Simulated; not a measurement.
# CdAg2, r2SCAN: a self-consistent calculation at fixed positions

Program: an electronic-structure code (development build), plane waves with its own PAW datasets. The cell is a known structure type with other elements put in, at an estimated volume, with no exact symmetry. It was generated, and needn't be a real material.

## Input

Lengths are in Å, energies in eV and positions fractional. Keys for the starting density, mixing and convergence are left out.

```yaml
crystal:
  lattice:
    - [2.38352325, 4.11856069, 0.00309447]
    - [-2.40476504, 4.13082389, -0.0040884]
    - [0.00498073, -0.00039737, 3.31347211]
  atoms:
    - { symbol: Cd, position: [0.97925, 0.052873, 0.955114] }
    - { symbol: Ag, position: [0.333496, 0.345473, 0.512337] }
    - { symbol: Ag, position: [0.687239, 0.675962, 0.500833] }
kpoints:
  mp_grid: { grid: [4, 4, 5], shift: [0.0, 0.0, 0.5] }
magnetization:
  spin_polarized: false
scf:
  occupations: { method: fermi_dirac, width: 0.0476 }
  lower_state_search: "off"
hamiltonian:
  pseudopotentials: { kind: paw }
  xc: r2scan
basis:
  ecutwfc: 500
```

## Result

- Free energy: -23475.6646 eV per cell, -7825.2215 eV per atom (its zero depends on the PAW datasets)
- Energy extrapolated to zero smearing: -23475.6584 eV per cell
- Valence electrons: 58
- k-points at the start of the run: 42
- Spin: not polarised

Electrons near each atom are the smooth valence density's integral over a sphere (radii in Å: Cd 1.40, Ag 1.40). The spheres may overlap, only waves up to 11 Å⁻¹ are summed, and the values aren't ionic charges.

| Atom | Electrons |
|---|---|
| Cd 1 | 18.60 |
| Ag 2 | 18.02 |
| Ag 3 | 18.02 |

Long-wave Fourier components of the smooth valence density, as its integral over the cell times exp(-iG·r), in electrons:

| h k l | d, Å | Re | Im |
|---|---|---|---|
| 0 1 0 | 4.150 | -0.29 | -4.18 |
| 1 0 0 | 4.132 | 2.41 | 2.96 |
| 1 1 0 | 4.125 | -0.82 | -1.01 |
| 0 0 1 | 3.313 | -13.3 | 5.12 |
| 0 1 -1 | 2.593 | 20.5 | -7.21 |
| 1 0 1 | 2.588 | 21.6 | 3.69 |
| 0 1 1 | 2.586 | 24.0 | -1.90 |
| 1 1 -1 | 2.583 | 23.5 | -6.76 |
| 1 1 1 | 2.583 | 23.3 | -1.03 |
| 1 0 -1 | 2.582 | 21.0 | -2.04 |
| 1 -1 0 | 2.394 | 30.8 | 5.06 |
| 1 2 0 | 2.390 | 29.9 | -9.81 |
| 2 1 0 | 2.379 | 31.2 | -4.82 |
| 0 2 0 | 2.075 | -0.81 | -4.84 |

This state isn't known to be the ground state.
